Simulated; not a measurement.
# O2, r2SCAN: a self-consistent calculation at fixed positions

Program: an electronic-structure code (development build), plane waves with its own PAW datasets. The system is an isolated atom, molecule or cluster in a periodic box.

## Input

Lengths are in Å, energies in eV and positions fractional. Keys for the starting density, mixing and convergence are left out.

```yaml
crystal:
  lattice:
    - [10.49565, 0.0, 0.0]
    - [0.0, 10.49565, 0.0]
    - [0.0, 0.0, 10.49565]
  atoms:
    - { symbol: O, position: [0.5, 0.5, 0.4355435], spin: 2.0 }
    - { symbol: O, position: [0.5, 0.5, 0.5644565], spin: 0.0 }
kpoints:
  mp_grid: { grid: [1, 1, 1], shift: [0.0, 0.0, 0.0] }
magnetization:
  spin_polarized: true
scf:
  occupations: { method: gaussian, width: 0.1313 }
hamiltonian:
  pseudopotentials: { kind: paw }
  xc: r2scan
basis:
  ecutwfc: 500
```

## Result

- Free energy: -1131.3538 eV per cell, -565.6769 eV per atom (its zero depends on the PAW datasets)
- Energy extrapolated to zero smearing: -1131.3538 eV per cell
- Valence electrons: 12
- k-points at the start of the run: 1
- Spin: collinear
- Total spin moment of the cell: about 2.0 μB

Electrons near each atom are the smooth valence density's integral over a sphere (radii in Å: O 0.95). The spheres may overlap, only waves up to 11 Å⁻¹ are summed, and the values aren't ionic charges. The spin moments are the program's own, from other spheres that don't overlap.

| Atom | Electrons | Spin moment, μB |
|---|---|---|
| O 1 | 5.52 | 0.67 |
| O 2 | 5.52 | 0.67 |

Long-wave Fourier components of the smooth valence density, as its integral over the cell times exp(-iG·r), in electrons:

| h k l | d, Å | Re | Im |
|---|---|---|---|
| 0 0 1 | 10.496 | -10.7 | 0.00 |
| 0 1 0 | 10.496 | -11.6 | 0.00 |
| 1 0 0 | 10.496 | -11.6 | 0.00 |
| 0 1 1 | 7.421 | 10.4 | 0.00 |
| 0 1 -1 | 7.421 | 10.4 | 0.00 |
| 1 0 1 | 7.421 | 10.4 | 0.00 |
| 1 0 -1 | 7.421 | 10.4 | 0.00 |
| 1 1 0 | 7.421 | 11.3 | 0.00 |
| 1 -1 0 | 7.421 | 11.3 | 0.00 |
| 1 1 1 | 6.060 | -10.1 | 0.00 |
| 1 1 -1 | 6.060 | -10.1 | 0.00 |
| 1 -1 1 | 6.060 | -10.1 | 0.00 |
| 1 -1 -1 | 6.060 | -10.1 | 0.00 |
| 0 0 2 | 5.248 | 7.31 | 0.00 |

This state isn't known to be the ground state.
